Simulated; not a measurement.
# LuO8V2Rb3Cl, PBE +U: a self-consistent calculation at fixed positions

Program: an electronic-structure code (development build), plane waves with its own PAW datasets. The cell is a crystal's, with a point defect. It was generated, and needn't be a real material.

## Input

Lengths are in Å, energies in eV and positions fractional. Keys for the starting density, mixing and convergence are left out.

```yaml
crystal:
  lattice:
    - [6.24795, 0.051725, -0.007732]
    - [-3.07918, 5.326577, 0.047417]
    - [-0.010008, 0.065086, 8.034871]
  atoms:
    - { symbol: Lu, position: [0.988102, 0.001589, 0.507604] }
    - { symbol: O, position: [0.653499, 0.317136, 0.033129] }
    - { symbol: O, position: [0.327364, 0.675207, 0.959191] }
    - { symbol: V, position: [0.660811, 0.337216, 0.255335], spin: 2.0 }
    - { symbol: V, position: [0.330669, 0.66505, 0.752366], spin: -2.0 }
    - { symbol: Rb, position: [0.006916, 0.004346, 0.99503] }
    - { symbol: O, position: [0.350714, 0.18001, 0.330369] }
    - { symbol: O, position: [0.831653, 0.17367, 0.323004] }
    - { symbol: O, position: [0.829837, 0.664942, 0.324776] }
    - { symbol: O, position: [0.173882, 0.343675, 0.672054] }
    - { symbol: O, position: [0.173424, 0.829655, 0.675147] }
    - { symbol: O, position: [0.672753, 0.835423, 0.667019] }
    - { symbol: Rb, position: [0.661841, 0.331913, 0.693753] }
    - { symbol: Rb, position: [0.324398, 0.668533, 0.292549] }
    - { symbol: Cl, position: [0.48057, 0.958166, 0.001271] }
kpoints:
  mp_grid: { grid: [4, 4, 3], shift: [0.5, 0.0, 0.5] }
magnetization:
  spin_polarized: true
scf:
  occupations: { method: fermi_dirac }
  lower_state_search: "off"
hamiltonian:
  pseudopotentials: { kind: paw }
  xc: pbe
  hubbard:
    projectors: all-electron-ortho-atomic
    sites: [{ species: V, l: d, u_eff: 5.87 }]
basis:
  ecutwfc: 420
```

## Result

- Free energy: -35977.3926 eV per cell, -2398.4928 eV per atom (its zero depends on the PAW datasets)
- Energy extrapolated to zero smearing: -35977.3923 eV per cell
- Valence electrons: 133
- k-points at the start of the run: 24
- Spin: collinear
- Total spin moment of the cell: about -1.0 μB

Electrons near each atom are the smooth valence density's integral over a sphere (radii in Å: Lu 1.40, O 0.95, V 1.40, Rb 1.40, Cl 1.28). The spheres may overlap, only waves up to 11 Å⁻¹ are summed, and the values aren't ionic charges. The spin moments are the program's own, from other spheres that don't overlap.

| Atom | Electrons | Spin moment, μB |
|---|---|---|
| Lu 1 | 22.90 | 0.00 |
| O 2 | 5.67 | 0.00 |
| O 3 | 6.05 | 0.02 |
| V 4 | 13.45 | -0.01 |
| V 5 | 13.68 | -0.74 |
| Rb 6 | 7.46 | 0.00 |
| O 7 | 5.64 | 0.00 |
| O 8 | 5.62 | 0.00 |
| O 9 | 5.62 | 0.00 |
| O 10 | 5.66 | 0.03 |
| O 11 | 5.66 | 0.03 |
| O 12 | 5.65 | 0.03 |
| Rb 13 | 7.48 | 0.00 |
| Rb 14 | 7.50 | 0.00 |
| Cl 15 | 7.12 | -0.01 |

Long-wave Fourier components of the smooth valence density, as its integral over the cell times exp(-iG·r), in electrons:

| h k l | d, Å | Re | Im |
|---|---|---|---|
| 0 0 1 | 8.034 | -19.3 | 1.40 |
| 1 0 0 | 5.435 | 4.13 | 0.05 |
| 1 -1 0 | 5.357 | 4.40 | 1.62 |
| 0 1 0 | 5.351 | 15.8 | 0.87 |
| 1 0 1 | 4.514 | -6.30 | -1.82 |
| 1 0 -1 | 4.489 | -42.8 | -5.12 |
| 0 1 1 | 4.488 | -32.2 | 3.38 |
| 1 -1 -1 | 4.479 | -7.02 | -1.59 |
| 1 -1 1 | 4.436 | -43.6 | 0.32 |
| 0 1 -1 | 4.421 | 3.95 | 0.50 |
| 0 0 2 | 4.017 | -7.09 | -1.54 |
| 1 0 2 | 3.240 | 25.3 | -0.35 |
| 0 1 2 | 3.238 | 31.9 | -2.24 |
| 1 -1 -2 | 3.230 | 24.1 | 3.78 |

This state isn't known to be the ground state.
